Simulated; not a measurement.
# S4Ga2Ag2Au, r2SCAN: a self-consistent calculation at fixed positions

Program: an electronic-structure code (development build), plane waves with its own PAW datasets. The cell is a crystal's, with a point defect. It was generated, and needn't be a real material.

## Input

Lengths are in Å, energies in eV and positions fractional. Keys for the starting density, mixing and convergence are left out.

```yaml
crystal:
  lattice:
    - [4.101276, 4.083664, 0.016183]
    - [4.112474, -4.094886, 0.022909]
    - [3.930104, -0.001311, -4.942573]
  atoms:
    - { symbol: S, position: [0.977102, 0.68448, 0.786567] }
    - { symbol: S, position: [0.660328, 0.970529, 0.347377] }
    - { symbol: Ga, position: [0.627643, 0.265788, 0.025681] }
    - { symbol: Ga, position: [0.364563, 0.596424, 0.498794] }
    - { symbol: S, position: [0.511818, 0.296727, 0.768713] }
    - { symbol: S, position: [0.292173, 0.507214, 0.174215] }
    - { symbol: Ag, position: [0.137923, 0.963472, 0.970638] }
    - { symbol: Ag, position: [0.909633, 0.134232, 0.503107] }
    - { symbol: Au, position: [0.544122, 0.871331, 0.998947] }
kpoints:
  mp_grid: { grid: [4, 4, 4], shift: [0.0, 0.5, 0.5] }
magnetization:
  spin_polarized: false
scf:
  occupations: { method: fermi_dirac }
  lower_state_search: "off"
hamiltonian:
  pseudopotentials: { kind: paw }
  xc: r2scan
basis:
  ecutwfc: 500
```

## Result

- Free energy: -39572.9647 eV per cell, -4396.9961 eV per atom (its zero depends on the PAW datasets)
- Energy extrapolated to zero smearing: -39572.9269 eV per cell
- Valence electrons: 107
- k-points at the start of the run: 32
- Spin: not polarised

Electrons near each atom are the smooth valence density's integral over a sphere (radii in Å: S 1.32, Ga 1.40, Ag 1.40, Au 1.40). The spheres may overlap, only waves up to 11 Å⁻¹ are summed, and the values aren't ionic charges.

| Atom | Electrons |
|---|---|
| S 1 | 5.35 |
| S 2 | 5.60 |
| Ga 3 | 12.91 |
| Ga 4 | 12.24 |
| S 5 | 5.98 |
| S 6 | 5.80 |
| Ag 7 | 18.17 |
| Ag 8 | 18.21 |
| Au 9 | 18.58 |

Long-wave Fourier components of the smooth valence density, as its integral over the cell times exp(-iG·r), in electrons:

| h k l | d, Å | Re | Im |
|---|---|---|---|
| 0 1 0 | 5.074 | 24.1 | -0.82 |
| 1 0 0 | 5.058 | -9.59 | 0.74 |
| 0 0 1 | 4.961 | 16.3 | 2.70 |
| 0 1 1 | 4.944 | 17.2 | 10.7 |
| 1 0 1 | 4.940 | -15.8 | 1.96 |
| 1 1 1 | 4.104 | -13.7 | -5.40 |
| 1 -1 0 | 4.089 | -3.83 | 16.5 |
| 1 1 0 | 3.227 | 27.5 | 0.61 |
| 1 -1 1 | 3.158 | 2.85 | -28.7 |
| 1 -1 -1 | 3.153 | -19.0 | -33.2 |
| 1 1 2 | 3.101 | 31.0 | -17.9 |
| 0 1 -1 | 2.911 | 16.2 | 5.37 |
| 1 0 -1 | 2.906 | -14.7 | -6.30 |
| 0 2 1 | 2.901 | -0.31 | 33.7 |

This state isn't known to be the ground state.
